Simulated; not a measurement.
# CdSnNa2S4, PBEsol: a self-consistent calculation at fixed positions

Program: an electronic-structure code (development build), plane waves with its own PAW datasets. The cell matches entry 7011307 of the Crystallography Open Database, at 1.032 times its volume per atom.

## Input

Lengths are in Å, energies in eV and positions fractional. Keys for the starting density, mixing and convergence are left out.

```yaml
crystal:
  lattice:
    - [4.689799, 4.76003, 0.0]
    - [4.689799, -4.76003, 0.0]
    - [4.696974, 0.0, -4.724934]
  atoms:
    - { symbol: Cd, position: [0.0054, 0.9946, 0.5] }
    - { symbol: Sn, position: [0.25505, 0.74495, 0.0] }
    - { symbol: Na, position: [0.7966, 0.2034, 0.0] }
    - { symbol: Na, position: [0.5373, 0.4627, 0.5] }
    - { symbol: S, position: [0.6156, 0.8502, 0.9741] }
    - { symbol: S, position: [0.1498, 0.3844, 0.0259] }
    - { symbol: S, position: [0.3335, 0.0803, 0.5618] }
    - { symbol: S, position: [0.9197, 0.6665, 0.4382] }
kpoints:
  mp_grid: { grid: [4, 4, 4], shift: [0.5, 0.5, 0.5] }
magnetization:
  spin_polarized: false
scf:
  occupations: { method: cold, width: 0.0155 }
  lower_state_search: "off"
hamiltonian:
  pseudopotentials: { kind: paw }
  xc: pbesol
basis:
  ecutwfc: 420
```

## Result

- Free energy: -20631.2676 eV per cell, -2578.9084 eV per atom (its zero depends on the PAW datasets)
- Energy extrapolated to zero smearing: -20631.2676 eV per cell
- Valence electrons: 76
- k-points at the start of the run: 20
- Spin: not polarised

Electrons near each atom are the smooth valence density's integral over a sphere (radii in Å: Cd 1.40, Sn 1.40, Na 1.40, S 1.32). The spheres may overlap, only waves up to 11 Å⁻¹ are summed, and the values aren't ionic charges.

| Atom | Electrons |
|---|---|
| Cd 1 | 18.77 |
| Sn 2 | 12.40 |
| Na 3 | 8.20 |
| Na 4 | 8.32 |
| S 5 | 5.33 |
| S 6 | 5.33 |
| S 7 | 5.33 |
| S 8 | 5.33 |

Long-wave Fourier components of the smooth valence density, as its integral over the cell times exp(-iG·r), in electrons:

| h k l | d, Å | Re | Im |
|---|---|---|---|
| 0 1 1 | 5.458 | -8.83 | 7.58 |
| 1 0 1 | 5.458 | -8.83 | -7.58 |
| 0 1 0 | 5.453 | 12.6 | 5.08 |
| 1 0 0 | 5.453 | 12.6 | -5.08 |
| 1 -1 0 | 4.760 | 7.02 | 0.28 |
| 0 0 1 | 4.725 | -5.46 | 0.00 |
| 1 1 1 | 4.690 | -5.50 | 0.00 |
| 1 -1 1 | 3.353 | -34.3 | 20.5 |
| 1 -1 -1 | 3.353 | -34.3 | 20.5 |
| 0 2 1 | 3.341 | -35.7 | 3.53 |
| 2 0 1 | 3.341 | -35.7 | -3.53 |
| 1 1 2 | 3.331 | 25.4 | 0.00 |
| 1 1 0 | 3.326 | 25.4 | 0.00 |
| 1 -2 -1 | 2.865 | -11.9 | -0.87 |

This state isn't known to be the ground state.
